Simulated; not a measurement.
# Sb4Mn4Eu2, BLYP: a self-consistent calculation at fixed positions

Program: an electronic-structure code (development build), plane waves with its own PAW datasets. The cell is strained, with displaced atoms. It was generated, and needn't be a real material.

## Input

Lengths are in Å, energies in eV and positions fractional. Keys for the starting density, mixing and convergence are left out.

```yaml
crystal:
  lattice:
    - [6.86513, 3.947138, -0.023324]
    - [-2.321749, 4.004941, 0.005131]
    - [-0.023847, -0.003837, 7.704378]
  atoms:
    - { symbol: Sb, position: [0.168491, 0.559155, 0.261087] }
    - { symbol: Sb, position: [0.663033, 0.959476, 0.237552] }
    - { symbol: Sb, position: [0.303336, 0.016851, 0.725192] }
    - { symbol: Sb, position: [0.845082, 0.479161, 0.785114] }
    - { symbol: Mn, position: [0.170494, 0.4671, 0.596213] }
    - { symbol: Mn, position: [0.624381, 0.019589, 0.57327] }
    - { symbol: Mn, position: [0.362471, 0.977601, 0.401971] }
    - { symbol: Mn, position: [0.8049, 0.528183, 0.345249] }
    - { symbol: Eu, position: [0.974697, 0.951268, 0.968394] }
    - { symbol: Eu, position: [0.48122, 0.452818, 0.0119] }
kpoints:
  mp_grid: { grid: [3, 4, 3], shift: [0.5, 0.5, 0.0] }
magnetization:
  spin_polarized: false
scf:
  occupations: { method: fermi_dirac }
  lower_state_search: "off"
hamiltonian:
  pseudopotentials: { kind: paw }
  xc: blyp
basis:
  ecutwfc: 420
```

## Result

- Free energy: -59187.7110 eV per cell, -5918.7711 eV per atom (its zero depends on the PAW datasets)
- Energy extrapolated to zero smearing: -59186.9472 eV per cell
- Valence electrons: 154
- k-points at the start of the run: 18
- Spin: not polarised

Electrons near each atom are the smooth valence density's integral over a sphere (radii in Å: Sb 1.40, Mn 1.40, Eu 1.40). The spheres may overlap, only waves up to 11 Å⁻¹ are summed, and the values aren't ionic charges.

| Atom | Electrons |
|---|---|
| Sb 1 | 13.20 |
| Sb 2 | 13.36 |
| Sb 3 | 13.29 |
| Sb 4 | 13.21 |
| Mn 5 | 14.20 |
| Mn 6 | 14.12 |
| Mn 7 | 14.33 |
| Mn 8 | 14.12 |
| Eu 9 | 14.80 |
| Eu 10 | 14.70 |

Long-wave Fourier components of the smooth valence density, as its integral over the cell times exp(-iG·r), in electrons:

| h k l | d, Å | Re | Im |
|---|---|---|---|
| 1 0 0 | 7.919 | -4.91 | -1.10 |
| 0 0 1 | 7.704 | -12.6 | -4.05 |
| 1 0 -1 | 5.538 | 0.97 | 1.06 |
| 1 0 1 | 5.506 | 16.5 | 16.4 |
| 0 1 0 | 4.629 | 0.60 | 4.45 |
| 1 -1 0 | 4.003 | -21.8 | -6.26 |
| 1 1 0 | 3.990 | -25.1 | 6.94 |
| 0 1 1 | 3.972 | 6.21 | 5.01 |
| 0 1 -1 | 3.964 | -19.8 | -3.72 |
| 2 0 0 | 3.959 | -17.9 | 1.86 |
| 0 0 2 | 3.852 | -7.71 | 5.59 |
| 1 -1 -1 | 3.559 | 29.0 | -9.97 |
| 1 -1 1 | 3.545 | 49.7 | -2.32 |
| 1 1 -1 | 3.545 | 27.7 | 4.79 |

This state isn't known to be the ground state.
